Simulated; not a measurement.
# SbBO4, r2SCAN with spin-orbit coupling: a self-consistent calculation at fixed positions

Program: an electronic-structure code (development build), plane waves with its own PAW datasets. The cell is a known structure type with other elements put in, then strained and with its atoms displaced. It was generated, and needn't be a real material.

## Input

Lengths are in Å, energies in eV and positions fractional. Keys for the starting density, mixing and convergence are left out.

```yaml
crystal:
  lattice:
    - [0.022966, 4.635756, -0.023761]
    - [4.78656, 0.022966, 0.063246]
    - [2.356555, 2.347473, -3.64313]
  atoms:
    - { symbol: Sb, position: [0.989424, 0.995381, 0.005013] }
    - { symbol: B, position: [0.743709, 0.25601, 0.496416] }
    - { symbol: O, position: [0.408684, 0.301804, 0.708229] }
    - { symbol: O, position: [0.70405, 0.113939, 0.286941] }
    - { symbol: O, position: [0.877745, 0.976627, 0.718558] }
    - { symbol: O, position: [0.019801, 0.605344, 0.285805] }
kpoints:
  mp_grid: { grid: [5, 5, 5], shift: [0.5, 0.0, 0.0] }
magnetization:
  noncollinear: true
  spin_orbit: true
scf:
  occupations: { method: cold, width: 0.106 }
hamiltonian:
  pseudopotentials: { kind: paw_fr }
  xc: r2scan
basis:
  ecutwfc: 500
```

## Result

- Free energy: -8917.3355 eV per cell, -1486.2226 eV per atom (its zero depends on the PAW datasets)
- Energy extrapolated to zero smearing: -8917.3355 eV per cell
- Valence electrons: 42
- k-points at the start of the run: 63
- Spin: spinor wavefunctions, with every site's spin moment under 0.01 μB

Electrons near each atom are the smooth valence density's integral over a sphere (radii in Å: Sb 1.40, B 1.15, O 0.95). The spheres may overlap, only waves up to 11 Å⁻¹ are summed, and the values aren't ionic charges.

| Atom | Electrons |
|---|---|
| Sb 1 | 15.03 |
| B 2 | 3.91 |
| O 3 | 5.92 |
| O 4 | 5.98 |
| O 5 | 5.89 |
| O 6 | 5.87 |

Long-wave Fourier components of the smooth valence density, as its integral over the cell times exp(-iG·r), in electrons:

| h k l | d, Å | Re | Im |
|---|---|---|---|
| 0 1 0 | 4.055 | 13.7 | -5.64 |
| 0 1 1 | 3.958 | 13.5 | 6.30 |
| 1 0 1 | 3.935 | 13.3 | -6.23 |
| 1 0 0 | 3.899 | 13.2 | 7.24 |
| 0 0 1 | 3.662 | 3.95 | -0.34 |
| 1 1 1 | 3.346 | 7.55 | -0.05 |
| 1 -1 0 | 3.313 | 7.62 | 0.17 |
| 1 -1 1 | 2.489 | 8.49 | 13.0 |
| 1 1 0 | 2.484 | 8.46 | 14.1 |
| 1 1 2 | 2.457 | 8.02 | -12.5 |
| 1 -1 -1 | 2.426 | 7.81 | -11.7 |
| 0 2 1 | 2.393 | -2.81 | 0.27 |
| 2 0 1 | 2.318 | -2.45 | 0.99 |
| 0 1 -1 | 2.198 | 3.73 | -0.74 |

This state isn't known to be the ground state.
